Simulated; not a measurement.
# SrGaTaO6, r2SCAN: a self-consistent calculation at fixed positions

Program: an electronic-structure code (development build), plane waves with its own PAW datasets. The cell is a crystal's, with a point defect. It was generated, and needn't be a real material.

## Input

Lengths are in Å, energies in eV and positions fractional. Keys for the starting density, mixing and convergence are left out.

```yaml
crystal:
  lattice:
    - [0.030595, 5.71387, -0.08794]
    - [5.529854, 0.030595, -0.018765]
    - [2.79351, 2.934495, -4.066967]
  atoms:
    - { symbol: Sr, position: [0.226091, 0.745931, 0.498043] }
    - { symbol: Ga, position: [0.028216, 0.006326, 0.003208] }
    - { symbol: Ta, position: [0.530407, 0.526639, 0.977087] }
    - { symbol: O, position: [0.260172, 0.231785, 0.496061] }
    - { symbol: O, position: [0.753915, 0.755002, 0.493777] }
    - { symbol: O, position: [0.236497, 0.263834, 0.003098] }
    - { symbol: O, position: [0.245829, 0.748089, 0.047937] }
    - { symbol: O, position: [0.787568, 0.72696, 0.991932] }
    - { symbol: O, position: [0.706633, 0.250724, 0.997736] }
kpoints:
  mp_grid: { grid: [4, 4, 5], shift: [0.5, 0.0, 0.0] }
magnetization:
  spin_polarized: false
scf:
  occupations: { method: gaussian, width: 0.0147 }
  lower_state_search: "off"
hamiltonian:
  pseudopotentials: { kind: paw }
  xc: r2scan
total_charge: -1
basis:
  ecutwfc: 500
```

## Result

- Free energy: -20699.2187 eV per cell, -2299.9132 eV per atom (its zero depends on the PAW datasets)
- Energy extrapolated to zero smearing: -20699.2182 eV per cell
- Valence electrons: 73
- k-points at the start of the run: 40
- Spin: not polarised

Electrons near each atom are the smooth valence density's integral over a sphere (radii in Å: Sr 1.40, Ga 1.40, Ta 1.40, O 0.95). The spheres may overlap, only waves up to 11 Å⁻¹ are summed, and the values aren't ionic charges.

| Atom | Electrons |
|---|---|
| Sr 1 | 8.06 |
| Ga 2 | 12.77 |
| Ta 3 | 12.17 |
| O 4 | 5.68 |
| O 5 | 5.77 |
| O 6 | 5.71 |
| O 7 | 5.77 |
| O 8 | 5.77 |
| O 9 | 5.81 |

Long-wave Fourier components of the smooth valence density, as its integral over the cell times exp(-iG·r), in electrons:

| h k l | d, Å | Re | Im |
|---|---|---|---|
| 1 0 1 | 4.723 | -1.27 | 4.93 |
| 1 0 0 | 4.587 | 2.73 | -7.08 |
| 0 1 1 | 4.567 | 1.01 | -7.41 |
| 0 1 0 | 4.540 | 0.91 | 7.71 |
| 0 0 1 | 4.012 | 22.5 | -0.72 |
| 1 1 1 | 3.994 | 21.9 | -4.61 |
| 1 -1 0 | 3.952 | 22.2 | -5.80 |
| 1 1 2 | 2.869 | 9.16 | -3.30 |
| 2 0 1 | 2.856 | 10.6 | -3.94 |
| 1 -1 1 | 2.839 | 10.2 | -0.33 |
| 1 1 0 | 2.794 | 9.39 | -1.51 |
| 1 -1 -1 | 2.792 | 9.91 | -4.05 |
| 0 2 1 | 2.765 | 10.2 | -0.19 |
| 1 0 2 | 2.451 | 0.62 | -5.22 |

This state isn't known to be the ground state.
